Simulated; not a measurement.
# Au2Rb2I6, PBE: a self-consistent calculation at fixed positions

Program: an electronic-structure code (development build), plane waves with its own PAW datasets. The cell is strained, with displaced atoms. It was generated, and needn't be a real material.

## Input

Lengths are in Å, energies in eV and positions fractional. Keys for the starting density, mixing and convergence are left out.

```yaml
crystal:
  lattice:
    - [3.364127, 4.077519, 5.993856]
    - [3.292457, -3.65884, 5.753453]
    - [8.598024, 0.078835, 0.008397]
  atoms:
    - { symbol: Au, position: [0.974613, 0.031851, 0.999394] }
    - { symbol: Au, position: [0.508348, 0.503577, 0.493206] }
    - { symbol: Rb, position: [0.707646, 0.74897, 0.768686] }
    - { symbol: Rb, position: [0.267004, 0.245929, 0.226066] }
    - { symbol: I, position: [0.253487, 0.786464, 0.198653] }
    - { symbol: I, position: [0.200587, 0.718034, 0.826607] }
    - { symbol: I, position: [0.727386, 0.186591, 0.824251] }
    - { symbol: I, position: [0.767194, 0.274803, 0.17661] }
    - { symbol: I, position: [0.733027, 0.700078, 0.371113] }
    - { symbol: I, position: [0.298774, 0.256245, 0.679053] }
kpoints:
  mp_grid: { grid: [3, 3, 3], shift: [0.0, 0.0, 0.0] }
magnetization:
  spin_polarized: false
scf:
  occupations: { method: fermi_dirac }
  lower_state_search: "off"
hamiltonian:
  pseudopotentials: { kind: paw }
  xc: pbe
basis:
  ecutwfc: 420
```

## Result

- Free energy: -77916.4761 eV per cell, -7791.6476 eV per atom (its zero depends on the PAW datasets)
- Energy extrapolated to zero smearing: -77916.4728 eV per cell
- Valence electrons: 158
- k-points at the start of the run: 14
- Spin: not polarised

Electrons near each atom are the smooth valence density's integral over a sphere (radii in Å: Au 1.40, Rb 1.40, I 1.40). The spheres may overlap, only waves up to 11 Å⁻¹ are summed, and the values aren't ionic charges.

| Atom | Electrons |
|---|---|
| Au 1 | 18.08 |
| Au 2 | 17.83 |
| Rb 3 | 7.45 |
| Rb 4 | 7.44 |
| I 5 | 15.08 |
| I 6 | 15.09 |
| I 7 | 15.17 |
| I 8 | 15.26 |
| I 9 | 15.18 |
| I 10 | 15.11 |

Long-wave Fourier components of the smooth valence density, as the integral over the cell of the density times exp(-iG·r), in electrons:

| h k l | d, Å | Re | Im |
|---|---|---|---|
| 0 0 1 | 7.476 | 10.5 | 1.13 |
| 1 0 0 | 6.641 | -5.38 | 4.45 |
| 1 1 1 | 6.394 | 9.49 | -0.49 |
| 0 1 0 | 6.276 | -1.59 | -2.93 |
| 1 1 0 | 5.862 | 45.6 | 2.97 |
| 1 0 1 | 5.793 | 45.1 | -2.79 |
| 0 1 1 | 5.632 | 46.1 | -3.79 |
| 1 0 -1 | 4.413 | 25.7 | 1.35 |
| 0 1 -1 | 4.262 | 24.2 | -11.6 |
| 1 1 2 | 4.241 | 12.1 | -5.87 |
| 2 1 1 | 3.992 | 14.0 | 9.99 |
| 1 -1 0 | 3.862 | 13.2 | -1.87 |
| 1 1 -1 | 3.792 | 51.1 | 10.8 |
| 1 2 1 | 3.782 | 12.3 | -2.79 |

This state isn't known to be the ground state.
